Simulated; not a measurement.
# In6N10Ga, PBE: a self-consistent calculation at fixed positions

Program: an electronic-structure code (development build), plane waves with its own PAW datasets. The cell is a crystal's, with a point defect. It was generated, and needn't be a real material.

## Input

Lengths are in Å, energies in eV and positions fractional. Keys for the starting density, mixing and convergence are left out.

```yaml
crystal:
  lattice:
    - [-0.027012, 7.138326, 0.03115]
    - [7.068983, -0.027012, 0.015717]
    - [3.50622, 3.526393, -6.713905]
  atoms:
    - { symbol: In, position: [0.240086, 0.249386, 0.503307] }
    - { symbol: In, position: [0.750727, 0.744565, 0.51231] }
    - { symbol: "N", position: [0.989768, 0.984655, 0.006747] }
    - { symbol: "N", position: [0.483622, 0.50528, 0.987257] }
    - { symbol: In, position: [0.10745, 0.603116, 0.003888] }
    - { symbol: In, position: [0.615729, 0.886811, 0.995806] }
    - { symbol: In, position: [0.881965, 0.371226, 0.006545] }
    - { symbol: In, position: [0.379263, 0.121009, 0.993335] }
    - { symbol: "N", position: [0.839379, 0.343108, 0.698752] }
    - { symbol: "N", position: [0.304402, 0.468767, 0.718398] }
    - { symbol: "N", position: [0.455159, 0.975014, 0.710483] }
    - { symbol: "N", position: [0.966955, 0.801886, 0.713808] }
    - { symbol: "N", position: [0.677183, 0.537713, 0.28955] }
    - { symbol: "N", position: [0.151464, 0.677046, 0.304723] }
    - { symbol: "N", position: [0.05113, 0.173559, 0.273658] }
    - { symbol: "N", position: [0.509233, 0.042681, 0.295416] }
    - { symbol: Ga, position: [0.207047, 0.921815, 0.42569] }
kpoints:
  mp_grid: { grid: [3, 3, 3], shift: [0.5, 0.5, 0.5] }
magnetization:
  spin_polarized: false
scf:
  occupations: { method: fermi_dirac }
  lower_state_search: "off"
hamiltonian:
  pseudopotentials: { kind: paw }
  xc: pbe
basis:
  ecutwfc: 420
```

## Result

- Free energy: -41168.4262 eV per cell, -2421.6721 eV per atom (its zero depends on the PAW datasets)
- Energy extrapolated to zero smearing: -41167.9715 eV per cell
- Valence electrons: 141
- k-points at the start of the run: 14
- Spin: not polarised

Electrons near each atom are the smooth valence density's integral over a sphere (radii in Å: In 1.40, N 1.02, Ga 1.40). The spheres may overlap, only waves up to 11 Å⁻¹ are summed, and the values aren't ionic charges.

| Atom | Electrons |
|---|---|
| In 1 | 11.05 |
| In 2 | 10.99 |
| N 3 | 4.19 |
| N 4 | 4.20 |
| In 5 | 11.32 |
| In 6 | 11.26 |
| In 7 | 11.31 |
| In 8 | 11.30 |
| N 9 | 4.19 |
| N 10 | 4.21 |
| N 11 | 4.19 |
| N 12 | 4.39 |
| N 13 | 4.18 |
| N 14 | 4.25 |
| N 15 | 4.32 |
| N 16 | 4.42 |
| Ga 17 | 12.21 |

Long-wave Fourier components of the smooth valence density, as its integral over the cell times exp(-iG·r), in electrons:

| h k l | d, Å | Re | Im |
|---|---|---|---|
| 0 0 1 | 6.737 | 12.0 | -3.95 |
| 1 0 0 | 6.330 | 5.78 | -12.6 |
| 1 0 1 | 6.285 | -8.34 | 7.66 |
| 0 1 0 | 6.271 | 8.88 | 4.55 |
| 0 1 1 | 6.248 | -7.34 | -11.7 |
| 1 -1 0 | 5.042 | -2.68 | -11.8 |
| 1 1 1 | 5.004 | -10.9 | 3.41 |
| 1 -1 -1 | 4.043 | -20.3 | 9.86 |
| 1 1 0 | 4.035 | -25.6 | -7.93 |
| 1 -1 1 | 4.031 | -31.0 | 12.2 |
| 1 1 2 | 3.999 | -19.6 | 2.75 |
| 1 0 -1 | 3.817 | 1.80 | 10.8 |
| 0 1 -1 | 3.799 | -8.25 | -0.81 |
| 1 0 2 | 3.787 | 11.7 | -5.96 |

This state isn't known to be the ground state.
